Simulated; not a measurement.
# O18Sr6Cu3Te3, PBE: a self-consistent calculation at fixed positions

Program: an electronic-structure code (development build), plane waves with its own PAW datasets. The cell is a slab in vacuum. It was generated, and needn't be a real material.

## Input

Lengths are in Å, energies in eV and positions fractional. Keys for the starting density, mixing and convergence are left out.

```yaml
crystal:
  lattice:
    - [5.566177, 0.0, 0.0]
    - [2.481475, -4.656016, 0.0]
    - [0.0, 0.0, 29.38798791]
  atoms:
    - { symbol: O, position: [0.159552, 0.287214, 0.28923382] }
    - { symbol: O, position: [0.798942, 0.953664, 0.43944719] }
    - { symbol: O, position: [0.350148, 0.692529, 0.58792797] }
    - { symbol: O, position: [0.218139, 0.735676, 0.3058638] }
    - { symbol: O, position: [0.790192, 0.448761, 0.44930163] }
    - { symbol: O, position: [0.402239, 0.160759, 0.60439088] }
    - { symbol: O, position: [0.526703, 0.460646, 0.37725877] }
    - { symbol: O, position: [0.074342, 0.20695, 0.52476649] }
    - { symbol: O, position: [0.690847, 0.936181, 0.67873518] }
    - { symbol: O, position: [0.439185, 0.058814, 0.3643947] }
    - { symbol: O, position: [0.007274, 0.750218, 0.5142609] }
    - { symbol: O, position: [0.650352, 0.453143, 0.66514743] }
    - { symbol: O, position: [0.633006, 0.244789, 0.301472] }
    - { symbol: O, position: [0.22673, 0.93808, 0.45321423] }
    - { symbol: O, position: [0.813159, 0.648279, 0.60410076] }
    - { symbol: O, position: [0.040819, 0.547719, 0.36789412] }
    - { symbol: O, position: [0.622022, 0.268457, 0.51539614] }
    - { symbol: O, position: [0.207933, 0.914194, 0.66678956] }
    - { symbol: Sr, position: [0.018425, 0.064475, 0.36675074] }
    - { symbol: Sr, position: [0.575988, 0.77162, 0.52051243] }
    - { symbol: Sr, position: [0.157511, 0.492105, 0.67993887] }
    - { symbol: Sr, position: [0.695084, 0.70403, 0.29380246] }
    - { symbol: Sr, position: [0.28018, 0.420011, 0.44649248] }
    - { symbol: Sr, position: [0.872583, 0.098713, 0.59739449] }
    - { symbol: Cu, position: [0.639757, 0.732189, 0.40632089], spin: 1.0 }
    - { symbol: Cu, position: [0.21041, 0.463141, 0.5636692], spin: -1.0 }
    - { symbol: Cu, position: [0.796522, 0.133241, 0.71076618], spin: 1.0 }
    - { symbol: Te, position: [0.308989, 0.389048, 0.33142161] }
    - { symbol: Te, position: [0.915737, 0.080818, 0.48510506] }
    - { symbol: Te, position: [0.518834, 0.808396, 0.63735908] }
kpoints:
  mp_grid: { grid: [4, 4, 1], shift: [0.5, 0.5, 0.0] }
magnetization:
  spin_polarized: true
scf:
  occupations: { method: gaussian, width: 0.0959 }
hamiltonian:
  pseudopotentials: { kind: paw }
  xc: pbe
efield:
  axis: 3
  dipole_correction: true
basis:
  ecutwfc: 420
```

## Result

- Free energy: -72289.7748 eV per cell, -2409.6592 eV per atom (its zero depends on the PAW datasets)
- Energy extrapolated to zero smearing: -72289.7534 eV per cell
- Valence electrons: 273
- k-points at the start of the run: 8
- Spin: collinear

Electrons near each atom are the smooth valence density's integral over a sphere (radii in Å: O 0.95, Sr 1.40, Cu 1.40, Te 1.40). The spheres may overlap, only waves up to 11 Å⁻¹ are summed, and the values aren't ionic charges. The spin moments are the program's own, from other spheres that don't overlap.

| Atom | Electrons | Spin moment, μB |
|---|---|---|
| O 1 | 5.88 | -0.04 |
| O 2 | 5.90 | 0.01 |
| O 3 | 5.79 | -0.08 |
| O 4 | 5.81 | -0.10 |
| O 5 | 5.76 | 0.03 |
| O 6 | 5.80 | -0.06 |
| O 7 | 5.72 | -0.03 |
| O 8 | 5.89 | -0.04 |
| O 9 | 5.91 | -0.01 |
| O 10 | 5.87 | 0.01 |
| O 11 | 5.91 | -0.06 |
| O 12 | 5.82 | 0.00 |
| O 13 | 5.76 | -0.16 |
| O 14 | 5.86 | 0.00 |
| O 15 | 5.90 | -0.01 |
| O 16 | 5.97 | -0.01 |
| O 17 | 5.95 | 0.00 |
| O 18 | 5.85 | -0.01 |
| Sr 19 | 8.21 | 0.00 |
| Sr 20 | 8.15 | 0.00 |
| Sr 21 | 8.05 | 0.00 |
| Sr 22 | 8.02 | 0.00 |
| Sr 23 | 8.09 | 0.00 |
| Sr 24 | 8.13 | 0.00 |
| Cu 25 | 19.05 | 0.19 |
| Cu 26 | 19.05 | -0.57 |
| Cu 27 | 19.08 | -0.01 |
| Te 28 | 17.12 | 0.00 |
| Te 29 | 17.13 | 0.00 |
| Te 30 | 16.35 | 0.00 |

Long-wave Fourier components of the smooth valence density, as its integral over the cell times exp(-iG·r), in electrons:

| h k l | d, Å | Re | Im |
|---|---|---|---|
| 0 0 1 | 29.388 | -188 | -0.14 |
| 0 0 2 | 14.694 | 25.2 | 0.60 |
| 0 0 3 | 9.796 | 58.5 | -0.89 |
| 0 0 4 | 7.347 | -25.7 | 0.15 |
| 0 0 5 | 5.878 | -27.0 | 1.73 |
| 1 0 0 | 4.912 | -5.86 | 9.65 |
| 0 0 6 | 4.898 | 20.1 | -3.37 |
| 1 0 1 | 4.845 | -14.5 | 2.23 |
| 1 0 -1 | 4.845 | 17.2 | -7.86 |
| 1 0 2 | 4.659 | 11.0 | -7.50 |
| 1 0 -2 | 4.659 | 11.3 | -2.98 |
| 0 1 0 | 4.656 | -1.85 | -1.31 |
| 1 1 0 | 4.640 | 1.32 | 12.9 |
| 0 1 1 | 4.599 | 4.29 | 13.7 |

This state isn't known to be the ground state.
